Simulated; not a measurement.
# Co4B4Ho2, a composed functional: a self-consistent calculation at fixed positions

Program: an electronic-structure code (development build), plane waves with its own PAW datasets. The cell is strained, with displaced atoms. It was generated, and needn't be a real material.

## Input

Lengths are in Å, energies in eV and positions fractional. Keys for the starting density, mixing and convergence are left out.

```yaml
crystal:
  lattice:
    - [-1.884161, 1.840964, 4.553172]
    - [3.587603, -0.006111, -0.067037]
    - [-0.012222, 6.984114, 0.141101]
  atoms:
    - { symbol: Co, position: [0.493723, 0.277059, 0.64914] }
    - { symbol: Co, position: [0.507706, 0.278665, 0.13488] }
    - { symbol: Co, position: [0.557191, 0.713563, 0.862803] }
    - { symbol: Co, position: [0.495211, 0.749391, 0.394107] }
    - { symbol: B, position: [0.725249, 0.391108, 0.335165] }
    - { symbol: B, position: [0.775932, 0.408929, 0.794161] }
    - { symbol: B, position: [0.193408, 0.555639, 0.220962] }
    - { symbol: B, position: [0.275619, 0.799386, 0.695395] }
    - { symbol: Ho, position: [0.04554, 0.05881, 0.983667] }
    - { symbol: Ho, position: [0.940537, 0.026749, 0.502552] }
kpoints:
  mp_grid: { grid: [4, 6, 3], shift: [0.0, 0.0, 0.0] }
magnetization:
  spin_polarized: false
scf:
  occupations: { method: fermi_dirac }
  lower_state_search: standard
hamiltonian:
  pseudopotentials: { kind: paw }
  xc: { exchange: r2scan, correlation: pbe }
basis:
  ecutwfc: 500
```

## Result

- Free energy: -43801.4634 eV per cell, -4380.1463 eV per atom (its zero depends on the PAW datasets)
- Energy extrapolated to zero smearing: -43801.0934 eV per cell
- Valence electrons: 122
- k-points at the start of the run: 38
- Spin: not polarised

Electrons near each atom are the smooth valence density's integral over a sphere (radii in Å: Co 1.39, B 1.15, Ho 1.40). The spheres may overlap, only waves up to 11 Å⁻¹ are summed, and the values aren't ionic charges.

| Atom | Electrons |
|---|---|
| Co 1 | 18.14 |
| Co 2 | 17.09 |
| Co 3 | 17.57 |
| Co 4 | 17.36 |
| B 5 | 3.04 |
| B 6 | 3.19 |
| B 7 | 2.77 |
| B 8 | 3.58 |
| Ho 9 | 19.19 |
| Ho 10 | 19.33 |

Long-wave Fourier components of the smooth valence density, as its integral over the cell times exp(-iG·r), in electrons:

| h k l | d, Å | Re | Im |
|---|---|---|---|
| 0 0 1 | 6.416 | -2.16 | 5.50 |
| 1 0 1 | 4.632 | -0.54 | -7.34 |
| 1 0 0 | 4.479 | -25.8 | 6.40 |
| 1 -1 0 | 3.373 | 34.1 | 5.25 |
| 1 0 2 | 3.297 | 24.0 | 4.05 |
| 0 1 0 | 3.286 | 16.4 | -7.39 |
| 0 0 2 | 3.208 | 18.8 | 3.29 |
| 1 -1 1 | 3.172 | 8.46 | -2.19 |
| 1 0 -1 | 3.136 | 4.72 | -4.46 |
| 0 1 1 | 3.129 | -4.33 | -4.66 |
| 1 -1 -1 | 2.829 | 5.07 | -16.1 |
| 0 1 -1 | 2.756 | -1.88 | -5.90 |
| 1 -1 2 | 2.504 | -19.2 | 17.9 |
| 0 1 2 | 2.498 | -16.3 | 1.44 |

This state isn't known to be the ground state.
